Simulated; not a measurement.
# Cl10Li2Tm4, PBE: a self-consistent calculation at fixed positions

Program: an electronic-structure code (development build), plane waves with its own PAW datasets. The cell is disordered. It was generated, and needn't be a real material.

## Input

Lengths are in Å, energies in eV and positions fractional. Keys for the starting density, mixing and convergence are left out.

```yaml
crystal:
  lattice:
    - [6.500324, -0.676493, 1.04476]
    - [-0.584114, 7.457568, 1.172049]
    - [0.073352, -1.775044, 7.353146]
  atoms:
    - { symbol: Cl, position: [0.071287, 0.61468, 0.341184] }
    - { symbol: Cl, position: [0.693729, 0.639429, 0.713746] }
    - { symbol: Cl, position: [0.251046, 0.116177, 0.76394] }
    - { symbol: Cl, position: [0.784933, 0.075887, 0.70638] }
    - { symbol: Cl, position: [0.634244, 0.924347, 0.135491] }
    - { symbol: Cl, position: [0.258427, 0.867741, 0.170704] }
    - { symbol: Cl, position: [0.947283, 0.213913, 0.419346] }
    - { symbol: Cl, position: [0.80642, 0.409644, 0.247692] }
    - { symbol: Cl, position: [0.85714, 0.686597, 0.088629] }
    - { symbol: Cl, position: [0.979487, 0.854599, 0.788865] }
    - { symbol: Li, position: [0.852403, 0.87235, 0.39454] }
    - { symbol: Li, position: [0.018875, 0.07085, 0.075542] }
    - { symbol: Tm, position: [0.021686, 0.435456, 0.78286] }
    - { symbol: Tm, position: [0.420862, 0.516513, 0.053594] }
    - { symbol: Tm, position: [0.380729, 0.780946, 0.556303] }
    - { symbol: Tm, position: [0.403515, 0.204214, 0.381946] }
kpoints:
  mp_grid: { grid: [3, 3, 3], shift: [0.5, 0.0, 0.5] }
magnetization:
  spin_polarized: false
scf:
  occupations: { method: fermi_dirac, width: 0.1337 }
  lower_state_search: "off"
hamiltonian:
  pseudopotentials: { kind: paw }
  xc: pbe
total_charge: -1
basis:
  ecutwfc: 420
```

## Result

- Free energy: -62853.3361 eV per cell, -3928.3335 eV per atom (its zero depends on the PAW datasets)
- Energy extrapolated to zero smearing: -62852.2360 eV per cell
- Valence electrons: 169
- k-points at the start of the run: 14
- Spin: not polarised

Electrons near each atom are the smooth valence density's integral over a sphere (radii in Å: Cl 1.28, Li 1.40, Tm 1.40). The spheres may overlap, only waves up to 11 Å⁻¹ are summed, and the values aren't ionic charges.

| Atom | Electrons |
|---|---|
| Cl 1 | 6.39 |
| Cl 2 | 6.27 |
| Cl 3 | 6.27 |
| Cl 4 | 6.31 |
| Cl 5 | 6.32 |
| Cl 6 | 6.36 |
| Cl 7 | 6.31 |
| Cl 8 | 6.35 |
| Cl 9 | 6.37 |
| Cl 10 | 6.38 |
| Li 11 | 2.56 |
| Li 12 | 2.56 |
| Tm 13 | 20.79 |
| Tm 14 | 20.80 |
| Tm 15 | 20.82 |
| Tm 16 | 20.81 |

Long-wave Fourier components of the smooth valence density, as its integral over the cell times exp(-iG·r), in electrons:

| h k l | d, Å | Re | Im |
|---|---|---|---|
| 0 1 0 | 7.473 | -17.3 | 5.76 |
| 0 0 1 | 7.420 | -8.20 | 0.32 |
| 1 0 0 | 6.438 | -7.79 | -22.2 |
| 0 1 -1 | 5.415 | -17.1 | 10.5 |
| 1 0 1 | 5.355 | 5.24 | 36.5 |
| 1 -1 0 | 5.254 | -7.92 | 8.14 |
| 0 1 1 | 5.127 | -31.2 | 0.09 |
| 1 -1 1 | 4.714 | 3.92 | -3.03 |
| 1 1 0 | 4.572 | -8.42 | -5.75 |
| 1 0 -1 | 4.485 | 11.3 | -14.8 |
| 1 1 1 | 4.064 | 25.7 | 3.05 |
| 1 -1 -1 | 3.960 | 42.8 | 17.8 |
| 1 1 -1 | 3.741 | -7.47 | 19.3 |
| 0 2 0 | 3.736 | -1.67 | 0.79 |

This state isn't known to be the ground state.
